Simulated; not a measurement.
# Pd5Sr, r2SCAN: a self-consistent calculation at fixed positions

Program: an electronic-structure code (development build), plane waves with its own PAW datasets. The cell is disordered. It was generated, and needn't be a real material.

## Input

Lengths are in Å, energies in eV and positions fractional. Keys for the starting density, mixing and convergence are left out.

```yaml
crystal:
  lattice:
    - [5.140719, 0.110633, -0.465877]
    - [-0.37092, 4.425565, 0.085009]
    - [1.146043, -0.03825, 4.859382]
  atoms:
    - { symbol: Pd, position: [0.350892, 0.120995, 0.595425] }
    - { symbol: Pd, position: [0.699389, 0.635145, 0.390699] }
    - { symbol: Pd, position: [0.943452, 0.145347, 0.346198] }
    - { symbol: Pd, position: [0.576318, 0.933067, 0.983608] }
    - { symbol: Pd, position: [0.363732, 0.415464, 0.119277] }
    - { symbol: Sr, position: [0.922273, 0.461717, 0.850421] }
kpoints:
  mp_grid: { grid: [4, 4, 4], shift: [0.0, 0.0, 0.0] }
magnetization:
  spin_polarized: false
scf:
  occupations: { method: fermi_dirac }
  lower_state_search: "off"
hamiltonian:
  pseudopotentials: { kind: paw }
  xc: r2scan
basis:
  ecutwfc: 500
```

## Result

- Free energy: -38483.0789 eV per cell, -6413.8465 eV per atom (its zero depends on the PAW datasets)
- Energy extrapolated to zero smearing: -38482.9951 eV per cell
- Valence electrons: 100
- k-points at the start of the run: 36
- Spin: not polarised

Electrons near each atom are the smooth valence density's integral over a sphere (radii in Å: Pd 1.40, Sr 1.40). The spheres may overlap, only waves up to 11 Å⁻¹ are summed, and the values aren't ionic charges.

| Atom | Electrons |
|---|---|
| Pd 1 | 17.27 |
| Pd 2 | 17.45 |
| Pd 3 | 17.43 |
| Pd 4 | 17.44 |
| Pd 5 | 17.50 |
| Sr 6 | 8.28 |

Long-wave Fourier components of the smooth valence density, as its integral over the cell times exp(-iG·r), in electrons:

| h k l | d, Å | Re | Im |
|---|---|---|---|
| 1 0 0 | 5.102 | -16.8 | 6.45 |
| 0 0 1 | 4.943 | -2.49 | -16.6 |
| 0 1 0 | 4.433 | 4.14 | -13.7 |
| 1 0 1 | 3.829 | -4.38 | -6.64 |
| 1 -1 0 | 3.456 | 16.3 | 7.36 |
| 1 0 -1 | 3.325 | -19.8 | 0.22 |
| 0 1 1 | 3.301 | -6.05 | 13.8 |
| 0 1 -1 | 3.299 | -3.75 | -3.36 |
| 1 1 0 | 3.246 | -21.8 | -9.90 |
| 1 -1 1 | 2.967 | 1.99 | -2.67 |
| 1 1 1 | 2.833 | -3.59 | 3.88 |
| 1 -1 -1 | 2.714 | -26.0 | 35.3 |
| 1 1 -1 | 2.608 | -2.91 | 32.3 |
| 2 0 0 | 2.551 | 2.92 | 15.1 |

This state isn't known to be the ground state.
